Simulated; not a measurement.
# Si, r2SCAN: a self-consistent calculation at fixed positions

Program: an electronic-structure code (development build), plane waves with its own PAW datasets. The system is an isolated atom, molecule or cluster in a periodic box.

## Input

Lengths are in Å, energies in eV and positions fractional. Keys for the starting density, mixing and convergence are left out.

```yaml
crystal:
  lattice:
    - [9.202306, 0.0, 0.0]
    - [0.0, 11.973652, 0.0]
    - [0.0, 0.0, 11.771173]
  atoms:
    - { symbol: Si, position: [0.467059, 0.073415, 0.546004] }
kpoints:
  mp_grid: { grid: [1, 1, 1], shift: [0.0, 0.0, 0.0] }
magnetization:
  spin_polarized: false
scf:
  occupations: { method: cold, width: 0.0214 }
  lower_state_search: "off"
hamiltonian:
  pseudopotentials: { kind: paw }
  xc: r2scan
basis:
  ecutwfc: 500
```

## Result

- Free energy: -633.1384 eV per cell, -633.1384 eV per atom (its zero depends on the PAW datasets)
- Energy extrapolated to zero smearing: -633.1313 eV per cell
- Valence electrons: 4
- k-points at the start of the run: 1
- Spin: not polarised

Electrons near each atom are the smooth valence density's integral over a sphere (radii in Å: Si 1.40). The spheres may overlap, only waves up to 11 Å⁻¹ are summed, and the values aren't ionic charges.

| Atom | Electrons |
|---|---|
| Si 1 | 2.53 |

Long-wave Fourier components of the smooth valence density, as its integral over the cell times exp(-iG·r), in electrons:

| h k l | d, Å | Re | Im |
|---|---|---|---|
| 0 1 0 | 11.974 | 3.26 | -1.62 |
| 0 0 1 | 11.771 | -3.48 | 1.03 |
| 1 0 0 | 9.202 | -3.34 | -0.70 |
| 0 1 1 | 8.394 | -2.42 | 2.25 |
| 0 1 -1 | 8.394 | -3.26 | 0.57 |
| 1 1 0 | 7.296 | -3.01 | 0.78 |
| 1 -1 0 | 7.296 | -2.44 | -1.93 |
| 1 0 1 | 7.250 | 3.09 | -0.26 |
| 1 0 -1 | 7.250 | 2.73 | 1.48 |
| 1 1 1 | 6.202 | 2.43 | -1.46 |
| 1 1 -1 | 6.202 | 2.83 | 0.10 |
| 1 -1 1 | 6.202 | 2.63 | 1.05 |
| 1 -1 -1 | 6.202 | 1.63 | 2.32 |
| 0 2 0 | 5.987 | 1.67 | -2.20 |

This state isn't known to be the ground state.
